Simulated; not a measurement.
# Co4Sn4Er4, PBE: a self-consistent calculation at fixed positions

Program: an electronic-structure code (development build), plane waves with its own PAW datasets. The cell is disordered. It was generated, and needn't be a real material.

## Input

Lengths are in Å, energies in eV and positions fractional. Keys for the starting density, mixing and convergence are left out.

```yaml
crystal:
  lattice:
    - [6.184335, 1.357224, 1.037827]
    - [-0.741212, 6.083926, -0.367953]
    - [0.214128, 0.064539, 6.254671]
  atoms:
    - { symbol: Co, position: [0.097574, 0.13733, 0.846097] }
    - { symbol: Co, position: [0.25183, 0.51715, 0.181018] }
    - { symbol: Co, position: [0.619633, 0.803567, 0.226137] }
    - { symbol: Co, position: [0.533369, 0.183012, 0.198527] }
    - { symbol: Sn, position: [0.590482, 0.46978, 0.938989] }
    - { symbol: Sn, position: [0.240031, 0.315253, 0.512421] }
    - { symbol: Sn, position: [0.920004, 0.452397, 0.085884] }
    - { symbol: Sn, position: [0.910363, 0.806031, 0.906379] }
    - { symbol: Er, position: [0.587052, 0.022112, 0.724656] }
    - { symbol: Er, position: [0.650718, 0.473457, 0.496902] }
    - { symbol: Er, position: [0.945293, 0.055933, 0.292936] }
    - { symbol: Er, position: [0.240883, 0.78978, 0.539124] }
kpoints:
  mp_grid: { grid: [3, 3, 3], shift: [0.5, 0.5, 0.5] }
magnetization:
  spin_polarized: false
scf:
  occupations: { method: fermi_dirac }
  lower_state_search: "off"
hamiltonian:
  pseudopotentials: { kind: paw }
  xc: pbe
basis:
  ecutwfc: 420
```

## Result

- Free energy: -92939.9550 eV per cell, -7744.9962 eV per atom (its zero depends on the PAW datasets)
- Energy extrapolated to zero smearing: -92938.8347 eV per cell
- Valence electrons: 212
- k-points at the start of the run: 14
- Spin: not polarised

Electrons near each atom are the smooth valence density's integral over a sphere (radii in Å: Co 1.39, Sn 1.40, Er 1.40). The spheres may overlap, only waves up to 11 Å⁻¹ are summed, and the values aren't ionic charges.

| Atom | Electrons |
|---|---|
| Co 1 | 16.77 |
| Co 2 | 16.82 |
| Co 3 | 16.79 |
| Co 4 | 16.76 |
| Sn 5 | 12.76 |
| Sn 6 | 12.61 |
| Sn 7 | 12.88 |
| Sn 8 | 12.74 |
| Er 9 | 20.13 |
| Er 10 | 20.34 |
| Er 11 | 20.24 |
| Er 12 | 20.27 |

Long-wave Fourier components of the smooth valence density, as its integral over the cell times exp(-iG·r), in electrons:

| h k l | d, Å | Re | Im |
|---|---|---|---|
| 1 0 0 | 6.261 | -11.5 | 9.03 |
| 0 0 1 | 6.120 | -4.36 | -21.1 |
| 0 1 0 | 6.103 | 5.48 | -9.11 |
| 1 0 1 | 4.900 | 21.1 | 17.5 |
| 1 1 0 | 4.597 | 11.5 | 5.26 |
| 0 1 -1 | 4.486 | -1.42 | -22.5 |
| 1 -1 0 | 4.174 | 13.3 | 5.99 |
| 0 1 1 | 4.174 | -4.43 | 9.90 |
| 1 0 -1 | 3.992 | 8.02 | 13.9 |
| 1 1 1 | 3.854 | -8.39 | 4.47 |
| 1 -1 1 | 3.788 | 29.5 | 0.69 |
| 1 1 -1 | 3.519 | -33.4 | 14.3 |
| 1 -1 -1 | 3.186 | -11.3 | 8.75 |
| 2 0 0 | 3.131 | 6.19 | -43.7 |

This state isn't known to be the ground state.
